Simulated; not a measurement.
# LiBa2Cu2S5, RPBE +U: a self-consistent calculation at fixed positions

Program: an electronic-structure code (development build), plane waves with its own PAW datasets. The cell is a known structure type with other elements put in, then strained and with its atoms displaced. It was generated, and needn't be a real material.

## Input

Lengths are in Å, energies in eV and positions fractional. Keys for the starting density, mixing and convergence are left out.

```yaml
crystal:
  lattice:
    - [0.000265, 3.931129, 6.9e-05]
    - [6.476271, -1.965128, 9.5e-05]
    - [-2.574935, 1.96525, -8.039725]
  atoms:
    - { symbol: Li, position: [0.015772, 0.005252, 0.996395] }
    - { symbol: Ba, position: [0.162843, 0.651789, 0.299389] }
    - { symbol: Ba, position: [0.83974, 0.341055, 0.682686] }
    - { symbol: Cu, position: [0.542342, 0.797367, 0.699311] }
    - { symbol: Cu, position: [0.451, 0.198154, 0.290739] }
    - { symbol: S, position: [0.160716, 0.988066, 0.691023] }
    - { symbol: S, position: [0.876413, 0.026657, 0.316618] }
    - { symbol: S, position: [0.399932, 0.708819, 0.921476] }
    - { symbol: S, position: [0.618455, 0.306876, 0.071235] }
    - { symbol: S, position: [0.494529, 0.487497, 0.491943] }
kpoints:
  mp_grid: { grid: [5, 3, 3], shift: [0.0, 0.0, 0.5] }
magnetization:
  spin_polarized: true
scf:
  occupations: { method: fermi_dirac }
hamiltonian:
  pseudopotentials: { kind: paw }
  xc: rpbe
  hubbard:
    projectors: all-electron-ortho-atomic
    sites: [{ species: Cu, l: d, u_eff: 4.2 }]
    double_counting: amf
basis:
  ecutwfc: 420
```

## Result

- Free energy: -29921.1520 eV per cell, -2992.1152 eV per atom (its zero depends on the PAW datasets)
- Energy extrapolated to zero smearing: -29921.0162 eV per cell
- Valence electrons: 91
- k-points at the start of the run: 23
- Spin: collinear, with every site's spin moment under 0.01 μB

Electrons near each atom are the smooth valence density's integral over a sphere (radii in Å: Li 1.40, Ba 1.40, Cu 1.40, S 1.32). The spheres may overlap, only waves up to 11 Å⁻¹ are summed, and the values aren't ionic charges.

| Atom | Electrons |
|---|---|
| Li 1 | 2.66 |
| Ba 2 | 7.46 |
| Ba 3 | 7.48 |
| Cu 4 | 18.92 |
| Cu 5 | 19.04 |
| S 6 | 5.38 |
| S 7 | 5.42 |
| S 8 | 5.35 |
| S 9 | 5.33 |
| S 10 | 5.68 |

Long-wave Fourier components of the smooth valence density, as its integral over the cell times exp(-iG·r), in electrons:

| h k l | d, Å | Re | Im |
|---|---|---|---|
| 0 0 1 | 8.040 | -13.4 | -0.54 |
| 0 1 0 | 6.168 | 6.89 | -0.84 |
| 0 1 -1 | 5.827 | 26.9 | -0.28 |
| 0 1 1 | 4.301 | -25.3 | 0.33 |
| 0 0 2 | 4.020 | -29.5 | -1.61 |
| 0 1 -2 | 3.966 | -17.9 | -0.25 |
| 1 0 0 | 3.725 | -27.7 | -1.21 |
| 1 -1 1 | 3.725 | -28.9 | -1.65 |
| 1 0 1 | 3.575 | -2.94 | -0.66 |
| 1 -1 0 | 3.575 | -3.27 | -0.26 |
| 0 2 -1 | 3.227 | 23.5 | 0.14 |
| 1 0 -1 | 3.213 | 14.2 | 0.27 |
| 1 -1 2 | 3.213 | 15.7 | 2.23 |
| 0 2 0 | 3.084 | -20.9 | -0.51 |

This state isn't known to be the ground state.
